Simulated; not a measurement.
# Ca2Ag2F2, PBE: a self-consistent calculation at fixed positions

Program: an electronic-structure code (development build), plane waves with its own PAW datasets. The cell is a known structure type with other elements put in, at an estimated volume. It was generated, and needn't be a real material.

## Input

Lengths are in Å, energies in eV and positions fractional. Keys for the starting density, mixing and convergence are left out.

```yaml
crystal:
  lattice:
    - [3.708908, 0.0, 0.0]
    - [0.0, 3.708908, 0.0]
    - [0.0, 0.0, 6.493923]
  atoms:
    - { symbol: Ca, position: [0.25, 0.25, 0.1962] }
    - { symbol: Ca, position: [0.75, 0.75, 0.8038] }
    - { symbol: Ag, position: [0.25, 0.25, 0.6432] }
    - { symbol: Ag, position: [0.75, 0.75, 0.3568] }
    - { symbol: F, position: [0.75, 0.25, 0.0] }
    - { symbol: F, position: [0.25, 0.75, 0.0] }
kpoints:
  mp_grid: { grid: [5, 5, 3], shift: [0.5, 0.5, 0.0] }
magnetization:
  spin_polarized: false
scf:
  occupations: { method: fermi_dirac, width: 0.0267 }
  lower_state_search: "off"
hamiltonian:
  pseudopotentials: { kind: paw }
  xc: pbe
total_charge: 1
basis:
  ecutwfc: 420
```

## Result

- Free energy: -20448.5379 eV per cell, -3408.0897 eV per atom (its zero depends on the PAW datasets)
- Energy extrapolated to zero smearing: -20448.5314 eV per cell
- Valence electrons: 71
- k-points at the start of the run: 12
- Spin: not polarised

Electrons near each atom are the smooth valence density's integral over a sphere (radii in Å: Ca 1.40, Ag 1.40, F 0.96). The spheres may overlap, only waves up to 11 Å⁻¹ are summed, and the values aren't ionic charges.

| Atom | Electrons |
|---|---|
| Ca 1 | 8.69 |
| Ca 2 | 8.69 |
| Ag 3 | 17.99 |
| Ag 4 | 17.99 |
| F 5 | 6.74 |
| F 6 | 6.74 |

Long-wave Fourier components of the smooth valence density, as its integral over the cell times exp(-iG·r), in electrons:

| h k l | d, Å | Re | Im |
|---|---|---|---|
| 0 0 1 | 6.494 | -2.51 | 0.00 |
| 0 0 2 | 3.247 | -3.85 | 0.00 |
| 0 1 1 | 3.221 | 9.46 | 0.00 |
| 0 1 -1 | 3.221 | -9.46 | 0.00 |
| 1 0 1 | 3.221 | 9.46 | 0.00 |
| 1 0 -1 | 3.221 | -9.46 | 0.00 |
| 1 1 0 | 2.623 | -22.4 | 0.00 |
| 1 -1 0 | 2.623 | 22.4 | 0.00 |
| 0 1 2 | 2.443 | -26.5 | 0.00 |
| 0 1 -2 | 2.443 | 26.5 | 0.00 |
| 1 0 2 | 2.443 | -26.5 | 0.00 |
| 1 0 -2 | 2.443 | 26.5 | 0.00 |
| 1 1 1 | 2.432 | 19.6 | 0.00 |
| 1 1 -1 | 2.432 | 19.6 | 0.00 |

This state isn't known to be the ground state.
